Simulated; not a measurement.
# CuNi, LDA +U: a self-consistent calculation at fixed positions

Program: an electronic-structure code (development build), plane waves with its own PAW datasets. The cell is a known structure type with other elements put in, at an estimated volume. It was generated, and needn't be a real material.

## Input

Lengths are in Å, energies in eV and positions fractional. Keys for the starting density, mixing and convergence are left out.

```yaml
crystal:
  lattice:
    - [2.808762, 0.0, 0.0]
    - [0.0, 2.808762, 0.0]
    - [0.0, 0.0, 2.808762]
  atoms:
    - { symbol: Cu, position: [0.0, 0.0, 0.0], spin: 1, spin_axis: [0.44721, 0.0, 0.89443] }
    - { symbol: Ni, position: [0.5, 0.5, 0.5], spin: 2, spin_axis: [0.44721, 0.0, -0.89443] }
kpoints:
  mp_grid: { grid: [6, 6, 6], shift: [0.0, 0.0, 0.0] }
magnetization:
  noncollinear: true
  spin_orbit: false
scf:
  occupations: { method: fermi_dirac }
hamiltonian:
  pseudopotentials: { kind: paw }
  xc: lda
  hubbard:
    projectors: all-electron-ortho-atomic
    sites:
      - { species: Cu, l: d, u_eff: 1.91 }
      - { species: Ni, l: d, u_eff: 1.45 }
basis:
  ecutwfc: 420
```

## Result

- Free energy: -12328.0081 eV per cell, -6164.0041 eV per atom (its zero depends on the PAW datasets)
- Energy extrapolated to zero smearing: -12327.9757 eV per cell
- Valence electrons: 37
- k-points at the start of the run: 80
- Spin: spinor wavefunctions, with every site's spin moment under 0.01 μB

Electrons near each atom are the smooth valence density's integral over a sphere (radii in Å: Cu 1.40, Ni 1.38). The spheres may overlap, only waves up to 11 Å⁻¹ are summed, and the values aren't ionic charges.

| Atom | Electrons |
|---|---|
| Cu 1 | 18.92 |
| Ni 2 | 17.85 |

Eigenvalues of the Hubbard occupation matrices (spin and orbital together):

- Cu 1 3d: 0.97 0.97 0.97 0.97 0.97 0.97 0.99 0.99 0.99 0.99
- Ni 2 3d: 0.90 0.90 0.90 0.90 0.90 0.90 0.90 0.90 0.90 0.90

Long-wave Fourier components of the smooth valence density, as the integral over the cell of the density times exp(-iG·r), in electrons:

| h k l | d, Å | Re | Im |
|---|---|---|---|
| 0 0 1 | 2.809 | 0.94 | 0.00 |
| 0 1 0 | 2.809 | 0.94 | 0.00 |
| 1 0 0 | 2.809 | 0.94 | 0.00 |
| 0 1 1 | 1.986 | 21.7 | 0.00 |
| 0 1 -1 | 1.986 | 21.7 | 0.00 |
| 1 0 1 | 1.986 | 21.7 | 0.00 |
| 1 0 -1 | 1.986 | 21.7 | 0.00 |
| 1 1 0 | 1.986 | 21.7 | 0.00 |
| 1 -1 0 | 1.986 | 21.7 | 0.00 |
| 1 1 1 | 1.622 | 0.78 | 0.00 |
| 1 1 -1 | 1.622 | 0.78 | 0.00 |
| 1 -1 1 | 1.622 | 0.78 | 0.00 |
| 1 -1 -1 | 1.622 | 0.78 | 0.00 |
| 0 0 2 | 1.404 | 15.1 | 0.00 |

This state isn't known to be the ground state.
